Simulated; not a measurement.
# CsPdBr3, PBE with spin-orbit coupling: a self-consistent calculation at fixed positions

Program: an electronic-structure code (development build), plane waves with its own PAW datasets. The cell is a known structure type with other elements put in, at an estimated volume. It was generated, and needn't be a real material.

## Input

Lengths are in Å, energies in eV and positions fractional. Keys for the starting density, mixing and convergence are left out.

```yaml
crystal:
  lattice:
    - [5.476648, 0.0, 0.0]
    - [0.0, 5.476648, 0.0]
    - [0.0, 0.0, 5.476648]
  atoms:
    - { symbol: Cs, position: [0.0, 0.0, 0.0] }
    - { symbol: Pd, position: [0.5, 0.5, 0.5], spin: 1, spin_axis: [0.0, 0.0, 1.0] }
    - { symbol: Br, position: [0.0, 0.5, 0.5] }
    - { symbol: Br, position: [0.5, 0.0, 0.5] }
    - { symbol: Br, position: [0.5, 0.5, 0.0] }
kpoints:
  mp_grid: { grid: [4, 4, 4], shift: [0.0, 0.0, 0.0] }
magnetization:
  noncollinear: true
  spin_orbit: true
scf:
  occupations: { method: fermi_dirac }
hamiltonian:
  pseudopotentials: { kind: paw_fr }
  xc: pbe
basis:
  ecutwfc: 420
```

## Result

- Free energy: -21005.1210 eV per cell, -4201.0242 eV per atom (its zero depends on the PAW datasets)
- Energy extrapolated to zero smearing: -21005.0757 eV per cell
- Valence electrons: 48
- k-points at the start of the run: 18
- Spin: spinor wavefunctions, with every site's spin moment under 0.01 μB

Electrons near each atom are the smooth valence density's integral over a sphere (radii in Å: Cs 1.40, Pd 1.40, Br 1.40). The spheres may overlap, only waves up to 11 Å⁻¹ are summed, and the values aren't ionic charges.

| Atom | Electrons |
|---|---|
| Cs 1 | 6.68 |
| Pd 2 | 16.93 |
| Br 3 | 6.02 |
| Br 4 | 6.02 |
| Br 5 | 6.02 |

Long-wave Fourier components of the smooth valence density, as its integral over the cell times exp(-iG·r), in electrons:

| h k l | d, Å | Re | Im |
|---|---|---|---|
| 0 0 1 | 5.477 | -14.7 | 0.00 |
| 0 1 0 | 5.477 | -14.7 | 0.00 |
| 1 0 0 | 5.477 | -14.7 | 0.00 |
| 0 1 1 | 3.873 | 13.9 | 0.00 |
| 0 1 -1 | 3.873 | 13.9 | 0.00 |
| 1 0 1 | 3.873 | 13.9 | 0.00 |
| 1 0 -1 | 3.873 | 13.9 | 0.00 |
| 1 1 0 | 3.873 | 13.9 | 0.00 |
| 1 -1 0 | 3.873 | 13.9 | 0.00 |
| 1 1 1 | 3.162 | 0.62 | 0.00 |
| 1 1 -1 | 3.162 | 0.62 | 0.00 |
| 1 -1 1 | 3.162 | 0.62 | 0.00 |
| 1 -1 -1 | 3.162 | 0.62 | 0.00 |
| 0 0 2 | 2.738 | 20.2 | 0.00 |

This state isn't known to be the ground state.
